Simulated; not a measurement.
# Mn4Sb4S8Br4, r2SCAN: a self-consistent calculation at fixed positions

Program: an electronic-structure code (development build), plane waves with its own PAW datasets. The cell is a slab in vacuum. It was generated, and needn't be a real material.

## Input

Lengths are in Å, energies in eV and positions fractional. Keys for the starting density, mixing and convergence are left out.

```yaml
crystal:
  lattice:
    - [6.494129, 0.0, 0.0]
    - [-0.825697, -3.723255, 0.0]
    - [0.0, 0.0, 34.26350205]
  atoms:
    - { symbol: Mn, position: [0.006365, 0.059631, 0.32775471] }
    - { symbol: Mn, position: [0.101716, 0.215066, 0.59483263] }
    - { symbol: Sb, position: [0.656277, 0.400261, 0.42236622] }
    - { symbol: Sb, position: [0.706697, 0.478285, 0.69278342] }
    - { symbol: Sb, position: [0.450723, 0.720627, 0.24807739] }
    - { symbol: Sb, position: [0.451009, 0.824798, 0.51858201] }
    - { symbol: S, position: [0.91655, 0.9837, 0.38616731] }
    - { symbol: S, position: [0.986578, 0.2606, 0.66804023] }
    - { symbol: S, position: [0.166009, 0.09858, 0.25488155] }
    - { symbol: S, position: [0.247799, 0.276142, 0.5263046] }
    - { symbol: Br, position: [0.754226, 0.403777, 0.30609699] }
    - { symbol: Br, position: [0.854216, 0.512692, 0.58206209] }
    - { symbol: Br, position: [0.278087, 0.700459, 0.34742448] }
    - { symbol: Br, position: [0.401735, 0.828581, 0.62716515] }
    - { symbol: S, position: [0.797334, 0.640357, 0.47765176] }
    - { symbol: S, position: [0.844794, 0.640934, 0.75192262] }
    - { symbol: S, position: [0.327648, 0.771217, 0.45159205] }
    - { symbol: S, position: [0.383455, 0.869229, 0.72513206] }
    - { symbol: Mn, position: [0.068065, 0.129894, 0.46567317] }
    - { symbol: Mn, position: [0.091161, 0.284864, 0.74607338] }
kpoints:
  mp_grid: { grid: [3, 5, 1], shift: [0.5, 0.5, 0.0] }
magnetization:
  spin_polarized: false
scf:
  occupations: { method: fermi_dirac }
  lower_state_search: "off"
hamiltonian:
  pseudopotentials: { kind: paw }
  xc: r2scan
efield:
  axis: 3
  dipole_correction: true
  amplitude: 0.011
basis:
  ecutwfc: 500
```

## Result

- Free energy: -60025.2428 eV per cell, -3001.2621 eV per atom (its zero depends on the PAW datasets)
- Energy extrapolated to zero smearing: -60024.7955 eV per cell
- Valence electrons: 196
- k-points at the start of the run: 8
- Spin: not polarised

Electrons near each atom are the smooth valence density's integral over a sphere (radii in Å: Mn 1.40, Sb 1.40, S 1.32, Br 1.40). The spheres may overlap, only waves up to 11 Å⁻¹ are summed, and the values aren't ionic charges.

| Atom | Electrons |
|---|---|
| Mn 1 | 14.49 |
| Mn 2 | 14.21 |
| Sb 3 | 13.08 |
| Sb 4 | 13.13 |
| Sb 5 | 12.82 |
| Sb 6 | 13.28 |
| S 7 | 5.37 |
| S 8 | 5.31 |
| S 9 | 5.16 |
| S 10 | 5.67 |
| Br 11 | 6.10 |
| Br 12 | 6.20 |
| Br 13 | 6.07 |
| Br 14 | 6.01 |
| S 15 | 5.55 |
| S 16 | 5.46 |
| S 17 | 5.37 |
| S 18 | 5.08 |
| Mn 19 | 14.29 |
| Mn 20 | 13.96 |

Long-wave Fourier components of the smooth valence density, as its integral over the cell times exp(-iG·r), in electrons:

| h k l | d, Å | Re | Im |
|---|---|---|---|
| 0 0 1 | 34.264 | -111 | 2.46 |
| 0 0 2 | 17.132 | -15.1 | 3.41 |
| 0 0 3 | 11.421 | 19.1 | -10.9 |
| 0 0 4 | 8.566 | 35.4 | 7.97 |
| 0 0 5 | 6.853 | -23.6 | -0.40 |
| 1 0 0 | 6.340 | 20.9 | -10.2 |
| 1 0 1 | 6.234 | -14.5 | 16.5 |
| 1 0 -1 | 6.234 | -9.15 | -6.01 |
| 1 0 2 | 5.946 | -14.4 | 2.55 |
| 1 0 -2 | 5.946 | 1.35 | -10.1 |
| 0 0 6 | 5.711 | -19.0 | 6.51 |
| 1 0 3 | 5.543 | 37.1 | 1.18 |
| 1 0 -3 | 5.543 | -2.61 | 26.7 |
| 1 0 4 | 5.096 | -31.4 | -28.9 |

This state isn't known to be the ground state.
